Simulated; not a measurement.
# W8Rh24, r2SCAN: a self-consistent calculation at fixed positions

Program: an electronic-structure code (development build), plane waves with its own PAW datasets. The cell is strained, with displaced atoms. It was generated, and needn't be a real material.

## Input

Lengths are in Å, energies in eV and positions fractional. Keys for the starting density, mixing and convergence are left out.

```yaml
crystal:
  lattice:
    - [8.054975, 4.949305, 4.199013]
    - [-2.683005, 4.88158, 4.2688]
    - [2.627333, -4.913278, 4.268319]
  atoms:
    - { symbol: W, position: [0.171773, 0.794368, 0.286354] }
    - { symbol: W, position: [0.172414, 0.297238, 0.774784] }
    - { symbol: W, position: [0.66924, 0.291049, 0.268293] }
    - { symbol: W, position: [0.662529, 0.770334, 0.798887] }
    - { symbol: W, position: [0.339812, 0.210948, 0.21276] }
    - { symbol: W, position: [0.350896, 0.717902, 0.71544] }
    - { symbol: W, position: [0.819083, 0.722273, 0.232124] }
    - { symbol: W, position: [0.838844, 0.21581, 0.713717] }
    - { symbol: Rh, position: [0.435327, 0.539195, 0.272598] }
    - { symbol: Rh, position: [0.411496, 0.034337, 0.775066] }
    - { symbol: Rh, position: [0.922326, 0.02559, 0.295612] }
    - { symbol: Rh, position: [0.909189, 0.528413, 0.775433] }
    - { symbol: Rh, position: [0.086316, 0.215444, 0.437803] }
    - { symbol: Rh, position: [0.068597, 0.724305, 0.94361] }
    - { symbol: Rh, position: [0.589664, 0.707942, 0.462187] }
    - { symbol: Rh, position: [0.586286, 0.192601, 0.940106] }
    - { symbol: Rh, position: [0.160355, 0.021605, 0.038736] }
    - { symbol: Rh, position: [0.16117, 0.543871, 0.545829] }
    - { symbol: Rh, position: [0.664821, 0.535299, 0.037136] }
    - { symbol: Rh, position: [0.656774, 0.050524, 0.543972] }
    - { symbol: Rh, position: [0.08651, 0.463577, 0.20416] }
    - { symbol: Rh, position: [0.087694, 0.947203, 0.710577] }
    - { symbol: Rh, position: [0.5946, 0.945374, 0.17998] }
    - { symbol: Rh, position: [0.59151, 0.457761, 0.727702] }
    - { symbol: Rh, position: [0.4365, 0.780884, 0.036349] }
    - { symbol: Rh, position: [0.408799, 0.306224, 0.552121] }
    - { symbol: Rh, position: [0.920797, 0.296457, 0.042437] }
    - { symbol: Rh, position: [0.916872, 0.781801, 0.534164] }
    - { symbol: Rh, position: [0.342298, 0.947156, 0.450855] }
    - { symbol: Rh, position: [0.33105, 0.471645, 0.951412] }
    - { symbol: Rh, position: [0.837688, 0.458885, 0.465671] }
    - { symbol: Rh, position: [0.830576, 0.963045, 0.959378] }
kpoints:
  mp_grid: { grid: [2, 3, 3], shift: [0.5, 0.0, 0.0] }
magnetization:
  spin_polarized: false
scf:
  occupations: { method: fermi_dirac }
  lower_state_search: "off"
hamiltonian:
  pseudopotentials: { kind: paw }
  xc: r2scan
basis:
  ecutwfc: 500
```

## Result

- Free energy: -237149.2797 eV per cell, -7410.9150 eV per atom (its zero depends on the PAW datasets)
- Energy extrapolated to zero smearing: -237148.9370 eV per cell
- Valence electrons: 520
- k-points at the start of the run: 9
- Spin: not polarised

Electrons near each atom are the smooth valence density's integral over a sphere (radii in Å: W 1.40, Rh 1.40). The spheres may overlap, only waves up to 11 Å⁻¹ are summed, and the values aren't ionic charges.

| Atom | Electrons |
|---|---|
| W 1 | 12.45 |
| W 2 | 12.45 |
| W 3 | 12.47 |
| W 4 | 12.76 |
| W 5 | 12.35 |
| W 6 | 12.57 |
| W 7 | 12.56 |
| W 8 | 12.56 |
| Rh 9 | 16.63 |
| Rh 10 | 16.70 |
| Rh 11 | 16.60 |
| Rh 12 | 16.75 |
| Rh 13 | 16.62 |
| Rh 14 | 16.62 |
| Rh 15 | 16.70 |
| Rh 16 | 16.64 |
| Rh 17 | 16.60 |
| Rh 18 | 16.62 |
| Rh 19 | 16.88 |
| Rh 20 | 16.56 |
| Rh 21 | 16.52 |
| Rh 22 | 16.58 |
| Rh 23 | 16.77 |
| Rh 24 | 16.81 |
| Rh 25 | 16.84 |
| Rh 26 | 16.58 |
| Rh 27 | 16.54 |
| Rh 28 | 16.60 |
| Rh 29 | 16.62 |
| Rh 30 | 16.57 |
| Rh 31 | 16.71 |
| Rh 32 | 16.62 |

Long-wave Fourier components of the smooth valence density, as the integral over the cell of the density times exp(-iG·r), in electrons:

| h k l | d, Å | Re | Im |
|---|---|---|---|
| 1 0 0 | 9.471 | -2.87 | 6.15 |
| 0 0 1 | 6.468 | 3.52 | 5.37 |
| 1 1 0 | 6.422 | 0.17 | -6.06 |
| 0 1 0 | 6.337 | -3.28 | 8.05 |
| 1 0 1 | 6.287 | -5.37 | 1.48 |
| 0 1 -1 | 5.563 | 1.11 | 5.37 |
| 1 1 -1 | 4.914 | 23.1 | 0.18 |
| 2 0 0 | 4.736 | 19.2 | -5.01 |
| 1 0 -1 | 4.724 | -7.08 | 7.42 |
| 1 -1 1 | 4.687 | 20.0 | -2.49 |
| 2 1 0 | 4.668 | 3.24 | 3.72 |
| 1 -1 0 | 4.571 | 1.89 | 0.44 |
| 2 0 1 | 4.518 | -0.95 | -9.45 |
| 1 1 1 | 4.268 | 13.6 | -0.09 |

This state isn't known to be the ground state.
